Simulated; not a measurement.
# SnCs2I6, PBE with spin-orbit coupling: a self-consistent calculation at fixed positions

Program: an electronic-structure code (development build), plane waves with its own PAW datasets. The cell is a known structure type with other elements put in, then strained and with its atoms displaced. It was generated, and needn't be a real material.

## Input

Lengths are in Å, energies in eV and positions fractional. Keys for the starting density, mixing and convergence are left out.

```yaml
crystal:
  lattice:
    - [0.048277, 5.853319, 5.913905]
    - [5.977637, 0.042765, 5.919417]
    - [5.836762, 5.717956, 0.18364]
  atoms:
    - { symbol: Sn, position: [0.999999, 0.994625, 0.004729] }
    - { symbol: Cs, position: [0.2486, 0.249547, 0.247921] }
    - { symbol: Cs, position: [0.753856, 0.74461, 0.752083] }
    - { symbol: I, position: [0.758776, 0.242243, 0.240594] }
    - { symbol: I, position: [0.24918, 0.756293, 0.242917] }
    - { symbol: I, position: [0.244736, 0.763392, 0.755414] }
    - { symbol: I, position: [0.747804, 0.243287, 0.759115] }
    - { symbol: I, position: [0.244607, 0.24467, 0.754663] }
    - { symbol: I, position: [0.755037, 0.759039, 0.245991] }
kpoints:
  mp_grid: { grid: [3, 3, 3], shift: [0.0, 0.5, 0.5] }
magnetization:
  noncollinear: true
  spin_orbit: true
scf:
  occupations: { method: fermi_dirac }
hamiltonian:
  pseudopotentials: { kind: paw_fr }
  xc: pbe
basis:
  ecutwfc: 420
```

## Result

- Free energy: -62480.2977 eV per cell, -6942.2553 eV per atom (its zero depends on the PAW datasets)
- Energy extrapolated to zero smearing: -62480.2893 eV per cell
- Valence electrons: 134
- k-points at the start of the run: 14
- Spin: spinor wavefunctions, with every site's spin moment under 0.01 μB

Electrons near each atom are the smooth valence density's integral over a sphere (radii in Å: Sn 1.40, Cs 1.40, I 1.40). The spheres may overlap, only waves up to 11 Å⁻¹ are summed, and the values aren't ionic charges.

| Atom | Electrons |
|---|---|
| Sn 1 | 12.17 |
| Cs 2 | 6.68 |
| Cs 3 | 6.68 |
| I 4 | 15.11 |
| I 5 | 15.11 |
| I 6 | 15.11 |
| I 7 | 15.10 |
| I 8 | 15.10 |
| I 9 | 15.12 |

Long-wave Fourier components of the smooth valence density, as its integral over the cell times exp(-iG·r), in electrons:

| h k l | d, Å | Re | Im |
|---|---|---|---|
| 1 1 1 | 6.829 | 15.8 | -0.02 |
| 0 1 0 | 6.760 | 16.6 | 0.31 |
| 1 0 0 | 6.756 | 14.6 | -0.02 |
| 0 0 1 | 6.547 | 16.0 | -0.32 |
| 0 1 1 | 5.880 | 28.1 | -0.59 |
| 1 1 0 | 5.821 | 27.9 | 0.04 |
| 1 0 1 | 5.762 | 27.9 | -0.32 |
| 1 2 1 | 4.206 | -5.40 | 2.30 |
| 2 1 1 | 4.160 | -5.72 | -0.68 |
| 1 -1 0 | 4.150 | -5.63 | -0.65 |
| 1 1 2 | 4.082 | -5.61 | -0.38 |
| 1 0 -1 | 4.071 | -5.71 | 1.13 |
| 0 1 -1 | 4.032 | -5.69 | 0.10 |
| 0 2 1 | 3.574 | 7.37 | 0.41 |

This state isn't known to be the ground state.
